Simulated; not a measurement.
# KC2, PBEsol: a self-consistent calculation at fixed positions

Program: an electronic-structure code (development build), plane waves with its own PAW datasets. The cell is a known structure type with other elements put in, at an estimated volume. It was generated, and needn't be a real material.

## Input

Lengths are in Å, energies in eV and positions fractional. Keys for the starting density, mixing and convergence are left out.

```yaml
crystal:
  lattice:
    - [0.0, 4.071403, 0.0]
    - [4.071403, 0.0, 0.0]
    - [2.035701, 2.035701, -3.40077]
  atoms:
    - { symbol: K, position: [0.0, 0.0, 0.0] }
    - { symbol: C, position: [0.403, 0.403, 0.194] }
    - { symbol: C, position: [0.597, 0.597, 0.806] }
kpoints:
  mp_grid: { grid: [5, 5, 5], shift: [0.0, 0.0, 0.0] }
magnetization:
  spin_polarized: false
scf:
  occupations: { method: gaussian, width: 0.0328 }
  lower_state_search: "off"
hamiltonian:
  pseudopotentials: { kind: paw }
  xc: pbesol
basis:
  ecutwfc: 420
```

## Result

- Free energy: -2004.7512 eV per cell, -668.2504 eV per atom (its zero depends on the PAW datasets)
- Energy extrapolated to zero smearing: -2004.7506 eV per cell
- Valence electrons: 17
- k-points at the start of the run: 18
- Spin: not polarised

Electrons near each atom are the smooth valence density's integral over a sphere (radii in Å: K 1.40, C 1.06). The spheres may overlap, only waves up to 11 Å⁻¹ are summed, and the values aren't ionic charges.

| Atom | Electrons |
|---|---|
| K 1 | 7.91 |
| C 2 | 3.88 |
| C 3 | 3.88 |

Long-wave Fourier components of the smooth valence density, as its integral over the cell times exp(-iG·r), in electrons:

| h k l | d, Å | Re | Im |
|---|---|---|---|
| 0 1 0 | 3.493 | 1.36 | 0.00 |
| 0 1 1 | 3.493 | 1.36 | 0.00 |
| 1 0 0 | 3.493 | 1.36 | 0.00 |
| 1 0 1 | 3.493 | 1.36 | 0.00 |
| 0 0 1 | 3.401 | 7.49 | 0.00 |
| 1 1 1 | 2.879 | 9.21 | 0.00 |
| 1 -1 0 | 2.879 | 9.21 | 0.00 |
| 1 1 0 | 2.197 | 4.49 | 0.00 |
| 1 1 2 | 2.197 | 4.49 | 0.00 |
| 1 -1 1 | 2.197 | 4.49 | 0.00 |
| 1 -1 -1 | 2.197 | 4.49 | 0.00 |
| 0 2 1 | 2.036 | 5.41 | 0.00 |
| 2 0 1 | 2.036 | 5.41 | 0.00 |
| 0 1 2 | 1.981 | 3.27 | 0.00 |

This state isn't known to be the ground state.
